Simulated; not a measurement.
# O3Ni2K2, PBE +U: a self-consistent calculation at fixed positions

Program: an electronic-structure code (development build), plane waves with its own PAW datasets. The cell is a known structure type with other elements put in, at an estimated volume. It was generated, and needn't be a real material.

## Input

Lengths are in Å, energies in eV and positions fractional. Keys for the starting density, mixing and convergence are left out.

```yaml
crystal:
  lattice:
    - [2.79851, 1.615721, 4.454177]
    - [-2.79851, 1.615721, 4.454177]
    - [0.0, -3.231441, 4.454177]
  atoms:
    - { symbol: O, position: [0.0, 0.0, 0.5] }
    - { symbol: O, position: [0.5, 0.0, 0.0] }
    - { symbol: O, position: [0.0, 0.5, 0.0] }
    - { symbol: Ni, position: [0.24013, 0.24013, 0.24013], spin: 2, spin_axis: [0.19317, -0.33458, 0.92236] }
    - { symbol: Ni, position: [0.75987, 0.75987, 0.75987], spin: 2, spin_axis: [0.29029, 0.83801, -0.46203] }
    - { symbol: K, position: [0.0, 0.0, 0.0] }
    - { symbol: K, position: [0.5, 0.5, 0.5] }
kpoints:
  mp_grid: { grid: [4, 4, 4], shift: [0.5, 0.5, 0.5] }
magnetization:
  noncollinear: true
  spin_orbit: false
scf:
  occupations: { method: fermi_dirac }
hamiltonian:
  pseudopotentials: { kind: paw }
  xc: pbe
  hubbard:
    projectors: all-electron-ortho-atomic
    sites: [{ species: Ni, l: d, u_eff: 3.34 }]
basis:
  ecutwfc: 420
```

## Result

- Free energy: -16451.9090 eV per cell, -2350.2727 eV per atom (its zero depends on the PAW datasets)
- Energy extrapolated to zero smearing: -16451.8896 eV per cell
- Valence electrons: 72
- k-points at the start of the run: 64
- Spin: spinor wavefunctions
- Total spin moment of the cell: about (0.0, 0.0, 0.0) μB

Electrons near each atom are the smooth valence density's integral over a sphere (radii in Å: O 0.95, Ni 1.38, K 1.40). The spheres may overlap, only waves up to 11 Å⁻¹ are summed, and the values aren't ionic charges. The spin moments are the program's own, under a smooth weight round each atom that overlaps its neighbours', so an atom can show some of a neighbour's spin and they needn't add up to the total.

| Atom | Electrons | Spin moment (x, y, z), μB |
|---|---|---|
| O 1 | 5.61 | 0.00, 0.00, 0.00 |
| O 2 | 5.61 | 0.00, 0.00, 0.00 |
| O 3 | 5.61 | 0.00, 0.00, 0.00 |
| Ni 4 | 17.82 | -0.07, -0.83, 0.99 |
| Ni 5 | 17.82 | 0.07, 0.83, -0.99 |
| K 6 | 7.91 | 0.00, 0.00, 0.00 |
| K 7 | 7.87 | 0.00, 0.00, 0.00 |

Eigenvalues of the Hubbard occupation matrices (spin and orbital together):

- Ni 4 3d: 0.30 0.30 0.97 0.97 0.97 0.98 0.99 0.99 0.99 0.99
- Ni 5 3d: 0.30 0.30 0.97 0.97 0.97 0.98 0.99 0.99 0.99 0.99

Long-wave Fourier components of the smooth valence density, as its integral over the cell times exp(-iG·r), in electrons:

| h k l | d, Å | Re | Im |
|---|---|---|---|
| 0 0 1 | 4.557 | 7.46 | 0.00 |
| 0 1 0 | 4.557 | 7.46 | 0.00 |
| 1 0 0 | 4.557 | 7.46 | 0.00 |
| 1 1 1 | 4.454 | -22.2 | 0.00 |
| 1 1 0 | 3.923 | -22.3 | 0.00 |
| 0 1 1 | 3.923 | -22.3 | 0.00 |
| 1 0 1 | 3.923 | -22.3 | 0.00 |
| 0 1 -1 | 2.799 | 31.2 | 0.00 |
| 1 0 -1 | 2.799 | 31.2 | 0.00 |
| 1 -1 0 | 2.799 | 31.2 | 0.00 |
| 1 2 1 | 2.751 | 30.1 | 0.00 |
| 2 1 1 | 2.751 | 30.1 | 0.00 |
| 1 1 2 | 2.751 | 30.1 | 0.00 |
| 1 1 -1 | 2.385 | -9.70 | 0.00 |

This state isn't known to be the ground state.
